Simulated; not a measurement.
# Au6Tm3Si6, PBE: a self-consistent calculation at fixed positions

Program: an electronic-structure code (development build), plane waves with its own PAW datasets. The cell is a slab in vacuum. It was generated, and needn't be a real material.

## Input

Lengths are in Å, energies in eV and positions fractional. Keys for the starting density, mixing and convergence are left out.

```yaml
crystal:
  lattice:
    - [5.592851, 0.0, 0.0]
    - [1.527522, 3.803477, 0.0]
    - [0.0, 0.0, 21.605442]
  atoms:
    - { symbol: Au, position: [0.203357, 0.929802, 0.150876] }
    - { symbol: Au, position: [0.859429, 0.111494, 0.329817] }
    - { symbol: Au, position: [0.534672, 0.198056, 0.498521] }
    - { symbol: Au, position: [0.360135, 0.327965, 0.060427] }
    - { symbol: Au, position: [0.989466, 0.534565, 0.248837] }
    - { symbol: Au, position: [0.682395, 0.656399, 0.417332] }
    - { symbol: Tm, position: [0.947084, 0.008099, 0.023089] }
    - { symbol: Tm, position: [0.622573, 0.160261, 0.197414] }
    - { symbol: Tm, position: [0.283047, 0.415817, 0.379535] }
    - { symbol: Si, position: [0.968322, 0.49924, 0.139413] }
    - { symbol: Si, position: [0.612483, 0.685501, 0.307628] }
    - { symbol: Si, position: [0.264442, 0.858024, 0.485031] }
    - { symbol: Si, position: [0.562611, 0.679836, 0.088099] }
    - { symbol: Si, position: [0.252961, 0.848484, 0.268934] }
    - { symbol: Si, position: [0.899217, 0.034724, 0.435466] }
kpoints:
  mp_grid: { grid: [4, 5, 1], shift: [0.5, 0.0, 0.0] }
magnetization:
  spin_polarized: false
scf:
  occupations: { method: fermi_dirac }
  lower_state_search: "off"
hamiltonian:
  pseudopotentials: { kind: paw }
  xc: pbe
basis:
  ecutwfc: 420
```

## Result

- Free energy: -121445.8383 eV per cell, -8096.3892 eV per atom (its zero depends on the PAW datasets)
- Energy extrapolated to zero smearing: -121445.2590 eV per cell
- Valence electrons: 207
- k-points at the start of the run: 10
- Spin: not polarised

Electrons near each atom are the smooth valence density's integral over a sphere (radii in Å: Au 1.40, Tm 1.40, Si 1.40). The spheres may overlap, only waves up to 11 Å⁻¹ are summed, and the values aren't ionic charges.

| Atom | Electrons |
|---|---|
| Au 1 | 18.34 |
| Au 2 | 18.41 |
| Au 3 | 18.06 |
| Au 4 | 18.14 |
| Au 5 | 18.36 |
| Au 6 | 18.32 |
| Tm 7 | 20.83 |
| Tm 8 | 20.98 |
| Tm 9 | 21.03 |
| Si 10 | 4.01 |
| Si 11 | 4.33 |
| Si 12 | 3.55 |
| Si 13 | 3.98 |
| Si 14 | 4.07 |
| Si 15 | 4.29 |

Long-wave Fourier components of the smooth valence density, as its integral over the cell times exp(-iG·r), in electrons:

| h k l | d, Å | Re | Im |
|---|---|---|---|
| 0 0 1 | 21.605 | -5.77 | -122 |
| 0 0 2 | 10.803 | 12.6 | 3.09 |
| 0 0 3 | 7.202 | 1.87 | -38.0 |
| 0 0 4 | 5.401 | 8.40 | 3.19 |
| 1 0 0 | 5.190 | -1.53 | 4.03 |
| 1 0 1 | 5.046 | 27.9 | -22.5 |
| 1 0 -1 | 5.046 | 21.6 | -7.85 |
| 1 0 2 | 4.678 | -33.2 | -2.71 |
| 1 0 -2 | 4.678 | -3.16 | -10.3 |
| 0 0 5 | 4.321 | 25.8 | -13.4 |
| 1 0 3 | 4.210 | 18.2 | 16.7 |
| 1 0 -3 | 4.210 | 54.1 | -14.5 |
| 1 1 0 | 3.821 | 12.3 | 42.8 |
| 0 1 0 | 3.804 | 12.1 | -32.9 |

This state isn't known to be the ground state.
